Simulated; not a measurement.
# TaSe2Pb, PBE: a self-consistent calculation at fixed positions

Program: an electronic-structure code (development build), plane waves with its own PAW datasets. The cell is strained, with displaced atoms. It was generated, and needn't be a real material.

## Input

Lengths are in Å, energies in eV and positions fractional. Keys for the starting density, mixing and convergence are left out.

```yaml
crystal:
  lattice:
    - [3.524254, 0.006426, 0.012997]
    - [-1.756562, 3.047988, 0.010407]
    - [0.035326, 0.053057, 9.577524]
  atoms:
    - { symbol: Ta, position: [0.330305, 0.735545, 0.519979] }
    - { symbol: Se, position: [0.968101, 0.969269, 0.31413] }
    - { symbol: Se, position: [0.981492, 0.024715, 0.673043] }
    - { symbol: Pb, position: [0.963188, 0.972526, 0.012235] }
kpoints:
  mp_grid: { grid: [6, 6, 2], shift: [0.0, 0.5, 0.0] }
magnetization:
  spin_polarized: false
scf:
  occupations: { method: fermi_dirac, width: 0.0914 }
  lower_state_search: "off"
hamiltonian:
  pseudopotentials: { kind: paw }
  xc: pbe
basis:
  ecutwfc: 420
```

## Result

- Free energy: -32778.5489 eV per cell, -8194.6372 eV per atom (its zero depends on the PAW datasets)
- Energy extrapolated to zero smearing: -32778.5227 eV per cell
- Valence electrons: 59
- k-points at the start of the run: 36
- Spin: not polarised

Electrons near each atom are the smooth valence density's integral over a sphere (radii in Å: Ta 1.40, Se 1.40, Pb 1.40). The spheres may overlap, only waves up to 11 Å⁻¹ are summed, and the values aren't ionic charges.

| Atom | Electrons |
|---|---|
| Ta 1 | 11.17 |
| Se 2 | 14.99 |
| Se 3 | 15.33 |
| Pb 4 | 11.89 |

Long-wave Fourier components of the smooth valence density, as the integral over the cell of the density times exp(-iG·r), in electrons:

| h k l | d, Å | Re | Im |
|---|---|---|---|
| 0 0 1 | 9.577 | -12.1 | -0.04 |
| 0 0 2 | 4.788 | 2.68 | -5.36 |
| 0 0 3 | 3.192 | 23.2 | 3.45 |
| 1 0 0 | 3.057 | 25.9 | -0.62 |
| 0 1 0 | 3.051 | 28.5 | 8.31 |
| 1 -1 0 | 3.047 | 23.6 | 7.17 |
| 1 0 1 | 2.922 | 2.69 | 4.55 |
| 0 1 1 | 2.916 | 1.25 | -5.89 |
| 1 -1 1 | 2.904 | 0.45 | -6.27 |
| 1 -1 -1 | 2.903 | 6.22 | -2.47 |
| 1 0 -1 | 2.902 | -0.73 | 6.75 |
| 0 1 -1 | 2.898 | -4.02 | -4.11 |
| 1 0 2 | 2.590 | -10.1 | -6.45 |
| 0 1 2 | 2.586 | -7.57 | 3.93 |

This state isn't known to be the ground state.
